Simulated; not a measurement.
# Rh2LuSb2, PBEsol: a self-consistent calculation at fixed positions

Program: an electronic-structure code (development build), plane waves with its own PAW datasets. The cell is a known structure type with other elements put in, at an estimated volume. It was generated, and needn't be a real material.

## Input

Lengths are in Å, energies in eV and positions fractional. Keys for the starting density, mixing and convergence are left out.

```yaml
crystal:
  lattice:
    - [0.0, 4.33245384, 0.0]
    - [4.33245384, 0.0, 0.0]
    - [2.16622692, 2.16622692, -5.2337422]
  atoms:
    - { symbol: Rh, position: [0.75, 0.25, 0.5], spin: 1, spin_axis: [0.59845, -0.51299, -0.61538] }
    - { symbol: Rh, position: [0.25, 0.75, 0.5], spin: 1, spin_axis: [-0.46096, -0.7331, -0.50008] }
    - { symbol: Lu, position: [0.0, 0.0, 0.0] }
    - { symbol: Sb, position: [0.375, 0.375, 0.25] }
    - { symbol: Sb, position: [0.625, 0.625, 0.75] }
kpoints:
  mp_grid: { grid: [5, 5, 4], shift: [0.0, 0.0, 0.0] }
magnetization:
  noncollinear: true
  spin_orbit: false
scf:
  occupations: { method: fermi_dirac }
hamiltonian:
  pseudopotentials: { kind: paw }
  xc: pbesol
basis:
  ecutwfc: 420
```

## Result

- Free energy: -40107.6122 eV per cell, -8021.5224 eV per atom (its zero depends on the PAW datasets)
- Energy extrapolated to zero smearing: -40107.5579 eV per cell
- Valence electrons: 89
- k-points at the start of the run: 33
- Spin: spinor wavefunctions, with every site's spin moment under 0.01 μB

Electrons near each atom are the smooth valence density's integral over a sphere (radii in Å: Rh 1.40, Lu 1.40, Sb 1.40). The spheres may overlap, only waves up to 11 Å⁻¹ are summed, and the values aren't ionic charges.

| Atom | Electrons |
|---|---|
| Rh 1 | 16.55 |
| Rh 2 | 16.55 |
| Lu 3 | 22.72 |
| Sb 4 | 13.56 |
| Sb 5 | 13.56 |

Long-wave Fourier components of the smooth valence density, as its integral over the cell times exp(-iG·r), in electrons:

| h k l | d, Å | Re | Im |
|---|---|---|---|
| 0 0 1 | 5.234 | -7.48 | 0.00 |
| 0 1 0 | 4.003 | 4.37 | 0.00 |
| 0 1 1 | 4.003 | 4.37 | 0.00 |
| 1 0 0 | 4.003 | 4.37 | 0.00 |
| 1 0 1 | 4.003 | 4.37 | 0.00 |
| 1 1 1 | 3.063 | 13.4 | 0.00 |
| 1 -1 0 | 3.063 | 13.4 | 0.00 |
| 0 1 2 | 2.717 | 27.6 | 0.00 |
| 0 1 -1 | 2.717 | 27.6 | 0.00 |
| 1 0 2 | 2.717 | 27.6 | 0.00 |
| 1 0 -1 | 2.717 | 27.6 | 0.00 |
| 1 1 0 | 2.644 | 34.9 | 0.00 |
| 1 1 2 | 2.644 | 34.9 | 0.00 |
| 1 -1 1 | 2.644 | 34.9 | 0.00 |

This state isn't known to be the ground state.
